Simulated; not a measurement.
# Se4Al2Cu2, PBE: a self-consistent calculation at fixed positions

Program: an electronic-structure code (development build), plane waves with its own PAW datasets. The cell is a crystal's, with a point defect. It was generated, and needn't be a real material.

## Input

Lengths are in Å, energies in eV and positions fractional. Keys for the starting density, mixing and convergence are left out.

```yaml
crystal:
  lattice:
    - [-0.013435, 5.982801, 0.171146]
    - [5.626769, -0.013435, -0.115653]
    - [2.919108, 2.81829, -5.247533]
  atoms:
    - { symbol: Se, position: [0.3492, 0.36304, 0.777582] }
    - { symbol: Se, position: [0.602577, 0.127647, 0.26593] }
    - { symbol: Al, position: [0.893589, 0.845455, 0.756294] }
    - { symbol: Se, position: [0.153703, 0.663719, 0.211723] }
    - { symbol: Cu, position: [0.96268, 0.00318, 0.98972] }
    - { symbol: Cu, position: [0.765597, 0.268328, 0.48104] }
    - { symbol: Se, position: [0.483486, 0.529767, 0.985658] }
    - { symbol: Al, position: [0.225187, 0.757086, 0.488112] }
kpoints:
  mp_grid: { grid: [4, 4, 4], shift: [0.5, 0.0, 0.5] }
magnetization:
  spin_polarized: false
scf:
  occupations: { method: fermi_dirac }
  lower_state_search: "off"
hamiltonian:
  pseudopotentials: { kind: paw }
  xc: pbe
basis:
  ecutwfc: 420
```

## Result

- Free energy: -36199.7913 eV per cell, -4524.9739 eV per atom (its zero depends on the PAW datasets)
- Energy extrapolated to zero smearing: -36199.7453 eV per cell
- Valence electrons: 108
- k-points at the start of the run: 32
- Spin: not polarised

Electrons near each atom are the smooth valence density's integral over a sphere (radii in Å: Se 1.40, Al 1.40, Cu 1.40). The spheres may overlap, only waves up to 11 Å⁻¹ are summed, and the values aren't ionic charges.

| Atom | Electrons |
|---|---|
| Se 1 | 15.09 |
| Se 2 | 15.10 |
| Al 3 | 2.28 |
| Se 4 | 15.23 |
| Cu 5 | 18.58 |
| Cu 6 | 18.34 |
| Se 7 | 15.21 |
| Al 8 | 2.32 |

Long-wave Fourier components of the smooth valence density, as the integral over the cell of the density times exp(-iG·r), in electrons:

| h k l | d, Å | Re | Im |
|---|---|---|---|
| 1 0 0 | 5.335 | -4.86 | 4.84 |
| 0 0 1 | 5.265 | 16.4 | -11.6 |
| 1 0 1 | 5.067 | 11.8 | -21.6 |
| 0 1 1 | 5.048 | 9.82 | 9.12 |
| 0 1 0 | 4.876 | -3.51 | -20.2 |
| 1 -1 0 | 4.100 | -0.98 | 5.16 |
| 1 1 1 | 4.089 | 22.3 | 3.05 |
| 1 -1 -1 | 3.353 | 45.8 | -30.8 |
| 1 1 0 | 3.246 | 41.9 | 32.7 |
| 1 1 2 | 3.213 | 39.4 | -27.8 |
| 1 -1 1 | 3.128 | 36.8 | 44.4 |
| 1 0 -1 | 3.109 | -4.76 | -12.7 |
| 0 1 2 | 3.035 | 18.2 | -3.76 |
| 2 0 1 | 2.987 | 5.06 | 7.54 |

This state isn't known to be the ground state.
